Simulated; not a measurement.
# O2S2La2Cu2Se, PBE: a self-consistent calculation at fixed positions

Program: an electronic-structure code (development build), plane waves with its own PAW datasets. The cell is a crystal's, with a point defect. It was generated, and needn't be a real material.

## Input

Lengths are in Å, energies in eV and positions fractional. Keys for the starting density, mixing and convergence are left out.

```yaml
crystal:
  lattice:
    - [4.405667, -0.003522, 0.066631]
    - [-0.003522, 4.233203, 0.00673]
    - [0.142015, 0.014344, 8.938486]
  atoms:
    - { symbol: O, position: [0.259386, 0.764155, 0.004478] }
    - { symbol: O, position: [0.766875, 0.250954, 0.999147] }
    - { symbol: S, position: [0.263366, 0.245027, 0.652531] }
    - { symbol: S, position: [0.752534, 0.74142, 0.337259] }
    - { symbol: La, position: [0.251063, 0.250583, 0.149788] }
    - { symbol: La, position: [0.757704, 0.739645, 0.840647] }
    - { symbol: Cu, position: [0.253283, 0.753155, 0.49588] }
    - { symbol: Cu, position: [0.742538, 0.255615, 0.497678] }
    - { symbol: Se, position: [0.271961, 0.248998, 0.44222] }
kpoints:
  mp_grid: { grid: [4, 4, 2], shift: [0.0, 0.5, 0.5] }
magnetization:
  spin_polarized: false
scf:
  occupations: { method: fermi_dirac }
  lower_state_search: "off"
hamiltonian:
  pseudopotentials: { kind: paw }
  xc: pbe
total_charge: 1
basis:
  ecutwfc: 420
```

## Result

- Free energy: -34172.1469 eV per cell, -3796.9052 eV per atom (its zero depends on the PAW datasets)
- Energy extrapolated to zero smearing: -34172.1078 eV per cell
- Valence electrons: 99
- k-points at the start of the run: 16
- Spin: not polarised

Electrons near each atom are the smooth valence density's integral over a sphere (radii in Å: O 0.95, S 1.32, La 1.40, Cu 1.40, Se 1.40). The spheres may overlap, only waves up to 11 Å⁻¹ are summed, and the values aren't ionic charges.

| Atom | Electrons |
|---|---|
| O 1 | 5.55 |
| O 2 | 5.54 |
| S 3 | 5.86 |
| S 4 | 5.18 |
| La 5 | 8.16 |
| La 6 | 8.01 |
| Cu 7 | 18.96 |
| Cu 8 | 18.82 |
| Se 9 | 16.41 |

Long-wave Fourier components of the smooth valence density, as its integral over the cell times exp(-iG·r), in electrons:

| h k l | d, Å | Re | Im |
|---|---|---|---|
| 0 0 1 | 8.935 | -34.1 | -6.25 |
| 0 0 2 | 4.468 | 45.9 | 9.48 |
| 1 0 0 | 4.404 | -2.68 | -13.0 |
| 0 1 0 | 4.233 | -0.25 | -12.9 |
| 1 0 1 | 4.000 | -4.98 | 12.1 |
| 1 0 -1 | 3.903 | 11.3 | 10.8 |
| 0 1 1 | 3.830 | -6.85 | 11.3 |
| 0 1 -1 | 3.821 | 7.70 | 11.5 |
| 1 0 2 | 3.186 | -7.98 | -9.65 |
| 1 0 -2 | 3.089 | 3.56 | -8.39 |
| 0 1 2 | 3.078 | -5.03 | -9.41 |
| 0 1 -2 | 3.068 | 5.71 | -8.57 |
| 1 -1 0 | 3.054 | -14.0 | -3.44 |
| 1 1 0 | 3.049 | 13.9 | -0.18 |

This state isn't known to be the ground state.
